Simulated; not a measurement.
# Ge4Tb2Co2, r2SCAN: a self-consistent calculation at fixed positions

Program: an electronic-structure code (development build), plane waves with its own PAW datasets. The cell is a known structure type with other elements put in, at an estimated volume. It was generated, and needn't be a real material.

## Input

Lengths are in Å, energies in eV and positions fractional. Keys for the starting density, mixing and convergence are left out.

```yaml
crystal:
  lattice:
    - [4.184302, 0.0, 0.0]
    - [2.092151, -8.429697, 0.0]
    - [0.0, 0.0, -4.112855]
  atoms:
    - { symbol: Ge, position: [0.2638, 0.4724, 0.25] }
    - { symbol: Ge, position: [0.7362, 0.5276, 0.75] }
    - { symbol: Tb, position: [0.1117, 0.7766, 0.75] }
    - { symbol: Tb, position: [0.8883, 0.2234, 0.25] }
    - { symbol: Ge, position: [0.4456, 0.1088, 0.75] }
    - { symbol: Ge, position: [0.5544, 0.8912, 0.25] }
    - { symbol: Co, position: [0.6827, 0.6346, 0.25] }
    - { symbol: Co, position: [0.3173, 0.3654, 0.75] }
kpoints:
  mp_grid: { grid: [5, 2, 5], shift: [0.0, 0.0, 0.5] }
magnetization:
  spin_polarized: false
scf:
  occupations: { method: fermi_dirac }
  lower_state_search: standard
hamiltonian:
  pseudopotentials: { kind: paw }
  xc: r2scan
basis:
  ecutwfc: 500
```

## Result

- Free energy: -47381.4022 eV per cell, -5922.6753 eV per atom (its zero depends on the PAW datasets)
- Energy extrapolated to zero smearing: -47381.2567 eV per cell
- Valence electrons: 128
- k-points at the start of the run: 18
- Spin: not polarised

Electrons near each atom are the smooth valence density's integral over a sphere (radii in Å: Ge 1.40, Tb 1.40, Co 1.39). The spheres may overlap, only waves up to 11 Å⁻¹ are summed, and the values aren't ionic charges.

| Atom | Electrons |
|---|---|
| Ge 1 | 13.38 |
| Ge 2 | 13.38 |
| Tb 3 | 16.85 |
| Tb 4 | 16.85 |
| Ge 5 | 13.15 |
| Ge 6 | 13.15 |
| Co 7 | 17.31 |
| Co 8 | 17.31 |

Long-wave Fourier components of the smooth valence density, as its integral over the cell times exp(-iG·r), in electrons:

| h k l | d, Å | Re | Im |
|---|---|---|---|
| 0 1 0 | 8.430 | -21.4 | 0.00 |
| 0 2 0 | 4.215 | -4.67 | 0.00 |
| 1 0 0 | 4.061 | -13.4 | 0.00 |
| 1 1 0 | 4.061 | -13.4 | 0.00 |
| 0 1 1 | 3.696 | 4.56 | 0.00 |
| 0 1 -1 | 3.696 | -4.56 | 0.00 |
| 1 2 0 | 3.356 | 7.44 | 0.00 |
| 1 -1 0 | 3.356 | 7.43 | 0.00 |
| 0 2 1 | 2.944 | -7.00 | 0.00 |
| 0 2 -1 | 2.944 | 7.00 | 0.00 |
| 1 0 1 | 2.890 | 24.6 | 0.00 |
| 1 0 -1 | 2.890 | -24.6 | 0.00 |
| 1 1 1 | 2.890 | -24.6 | 0.00 |
| 1 1 -1 | 2.890 | 24.6 | 0.00 |

This state isn't known to be the ground state.
